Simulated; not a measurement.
# As2, PBE: a self-consistent calculation at fixed positions

Program: an electronic-structure code (development build), plane waves with its own PAW datasets. The system is an isolated atom, molecule or cluster in a periodic box.

## Input

Lengths are in Å, energies in eV and positions fractional. Keys for the starting density, mixing and convergence are left out.

```yaml
crystal:
  lattice:
    - [13.734782, 0.0, 0.0]
    - [0.0, 10.103426, 0.0]
    - [0.0, 0.0, 10.784954]
  atoms:
    - { symbol: As, position: [0.659725, 0.134944, 0.916358] }
    - { symbol: As, position: [0.814295, 0.16542, 0.949784] }
kpoints:
  mp_grid: { grid: [1, 1, 1], shift: [0.0, 0.0, 0.0] }
magnetization:
  spin_polarized: false
scf:
  occupations: { method: fermi_dirac, width: 0.0175 }
  lower_state_search: "off"
hamiltonian:
  pseudopotentials: { kind: paw }
  xc: pbe
basis:
  ecutwfc: 420
```

## Result

- Free energy: -9710.5048 eV per cell, -4855.2524 eV per atom (its zero depends on the PAW datasets)
- Energy extrapolated to zero smearing: -9710.5048 eV per cell
- Valence electrons: 30
- k-points at the start of the run: 1
- Spin: not polarised

Electrons near each atom are the smooth valence density's integral over a sphere (radii in Å: As 1.40). The spheres may overlap, only waves up to 11 Å⁻¹ are summed, and the values aren't ionic charges.

| Atom | Electrons |
|---|---|
| As 1 | 13.89 |
| As 2 | 13.89 |

Long-wave Fourier components of the smooth valence density, as its integral over the cell times exp(-iG·r), in electrons:

| h k l | d, Å | Re | Im |
|---|---|---|---|
| 1 0 0 | 13.735 | -2.11 | 25.8 |
| 0 0 1 | 10.785 | 26.2 | 11.7 |
| 0 1 0 | 10.103 | 16.8 | -23.1 |
| 1 0 1 | 8.482 | -11.3 | 20.5 |
| 1 0 -1 | 8.482 | 8.70 | 24.7 |
| 1 1 0 | 8.139 | 17.8 | 15.3 |
| 1 -1 0 | 8.139 | -22.2 | 13.5 |
| 0 1 1 | 7.373 | 23.5 | -13.5 |
| 0 1 -1 | 7.373 | 5.67 | -27.1 |
| 2 0 0 | 6.867 | -15.3 | -2.52 |
| 1 1 1 | 6.496 | 8.95 | 18.9 |
| 1 1 -1 | 6.496 | 23.0 | 6.84 |
| 1 -1 1 | 6.496 | -23.6 | 2.97 |
| 1 -1 -1 | 6.496 | -14.8 | 21.4 |

This state isn't known to be the ground state.
